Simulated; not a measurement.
# S2LuRb, r2SCAN: a self-consistent calculation at fixed positions

Program: an electronic-structure code (development build), plane waves with its own PAW datasets. The cell is a known structure type with other elements put in, then strained and with its atoms displaced. It was generated, and needn't be a real material.

## Input

Lengths are in Å, energies in eV and positions fractional. Keys for the starting density, mixing and convergence are left out.

```yaml
crystal:
  lattice:
    - [3.943047, -6.5e-05, 9.1e-05]
    - [-1.971579, 3.420621, 0.001723]
    - [0.000211, -2.276497, 7.521201]
  atoms:
    - { symbol: S, position: [0.227124, 0.41119, 0.670729] }
    - { symbol: S, position: [0.709611, 0.508536, 0.310506] }
    - { symbol: Lu, position: [0.579708, 0.042898, 0.536953] }
    - { symbol: Rb, position: [0.973298, 0.977256, 0.979702] }
kpoints:
  mp_grid: { grid: [5, 6, 3], shift: [0.0, 0.5, 0.0] }
magnetization:
  spin_polarized: false
scf:
  occupations: { method: methfessel_paxton, width: 0.0874 }
  lower_state_search: "off"
hamiltonian:
  pseudopotentials: { kind: paw }
  xc: r2scan
basis:
  ecutwfc: 500
```

## Result

- Free energy: -19840.4804 eV per cell, -4960.1201 eV per atom (its zero depends on the PAW datasets)
- Energy extrapolated to zero smearing: -19840.4804 eV per cell
- Valence electrons: 46
- k-points at the start of the run: 45
- Spin: not polarised

Electrons near each atom are the smooth valence density's integral over a sphere (radii in Å: S 1.32, Lu 1.40, Rb 1.40). The spheres may overlap, only waves up to 11 Å⁻¹ are summed, and the values aren't ionic charges.

| Atom | Electrons |
|---|---|
| S 1 | 5.68 |
| S 2 | 5.36 |
| Lu 3 | 23.06 |
| Rb 4 | 7.49 |

Long-wave Fourier components of the smooth valence density, as its integral over the cell times exp(-iG·r), in electrons:

| h k l | d, Å | Re | Im |
|---|---|---|---|
| 0 0 1 | 7.522 | -19.5 | 5.88 |
| 0 0 2 | 3.761 | 17.5 | -7.81 |
| 0 1 -1 | 3.381 | -12.6 | 0.97 |
| 1 -1 0 | 3.378 | -10.7 | 4.23 |
| 1 0 0 | 3.378 | -11.6 | 9.49 |
| 0 1 0 | 3.274 | 16.2 | -5.64 |
| 1 -1 1 | 3.269 | 14.4 | -7.38 |
| 1 0 -1 | 3.269 | 16.6 | -5.40 |
| 0 1 -2 | 2.924 | 25.0 | 3.41 |
| 1 0 1 | 2.923 | 21.1 | -8.89 |
| 1 -1 -1 | 2.923 | 24.6 | -0.84 |
| 0 1 1 | 2.728 | -7.80 | 9.72 |
| 1 -1 2 | 2.723 | -6.73 | 11.5 |
| 1 0 -2 | 2.723 | -9.04 | 0.64 |

This state isn't known to be the ground state.
